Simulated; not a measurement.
# Cu4HgYb, PBE: a self-consistent calculation at fixed positions

Program: an electronic-structure code (development build), plane waves with its own PAW datasets. The cell is a known structure type with other elements put in, then strained and with its atoms displaced. It was generated, and needn't be a real material.

## Input

Lengths are in Å, energies in eV and positions fractional. Keys for the starting density, mixing and convergence are left out.

```yaml
crystal:
  lattice:
    - [0.040388, 3.37511, 3.38247]
    - [3.744269, -0.136649, 3.559507]
    - [3.62011, 3.427988, -0.01249]
  atoms:
    - { symbol: Cu, position: [0.383178, 0.366473, 0.407644] }
    - { symbol: Cu, position: [0.929072, 0.299667, 0.387166] }
    - { symbol: Cu, position: [0.381375, 0.389959, 0.899663] }
    - { symbol: Cu, position: [0.359926, 0.870164, 0.373783] }
    - { symbol: Hg, position: [0.978345, 0.01688, 0.006967] }
    - { symbol: Yb, position: [0.727322, 0.783908, 0.744928] }
kpoints:
  mp_grid: { grid: [5, 4, 5], shift: [0.5, 0.5, 0.0] }
magnetization:
  spin_polarized: false
scf:
  occupations: { method: fermi_dirac }
  lower_state_search: "off"
hamiltonian:
  pseudopotentials: { kind: paw }
  xc: pbe
basis:
  ecutwfc: 420
```

## Result

- Free energy: -54109.4661 eV per cell, -9018.2444 eV per atom (its zero depends on the PAW datasets)
- Energy extrapolated to zero smearing: -54109.3881 eV per cell
- Valence electrons: 120
- k-points at the start of the run: 50
- Spin: not polarised

Electrons near each atom are the smooth valence density's integral over a sphere (radii in Å: Cu 1.40, Hg 1.40, Yb 1.40). The spheres may overlap, only waves up to 11 Å⁻¹ are summed, and the values aren't ionic charges.

| Atom | Electrons |
|---|---|
| Cu 1 | 18.78 |
| Cu 2 | 18.93 |
| Cu 3 | 18.79 |
| Cu 4 | 18.85 |
| Hg 5 | 18.72 |
| Yb 6 | 22.23 |

Long-wave Fourier components of the smooth valence density, as its integral over the cell times exp(-iG·r), in electrons:

| h k l | d, Å | Re | Im |
|---|---|---|---|
| 0 1 0 | 4.249 | 2.14 | -9.14 |
| 0 0 1 | 4.061 | -9.64 | -3.13 |
| 1 1 1 | 4.030 | -9.40 | 2.19 |
| 1 0 0 | 3.971 | -7.36 | -6.56 |
| 0 1 1 | 3.658 | -10.7 | 0.25 |
| 1 1 0 | 3.471 | 2.25 | 1.82 |
| 1 0 1 | 3.465 | -10.6 | -0.80 |
| 1 2 1 | 2.577 | 22.6 | -3.38 |
| 1 -1 0 | 2.543 | 28.2 | 15.8 |
| 0 1 -1 | 2.521 | 22.3 | 5.06 |
| 1 1 2 | 2.489 | 27.1 | 11.8 |
| 1 0 -1 | 2.463 | 24.7 | 8.49 |
| 2 1 1 | 2.389 | 23.7 | 8.24 |
| 0 2 1 | 2.239 | 27.8 | -20.0 |

This state isn't known to be the ground state.
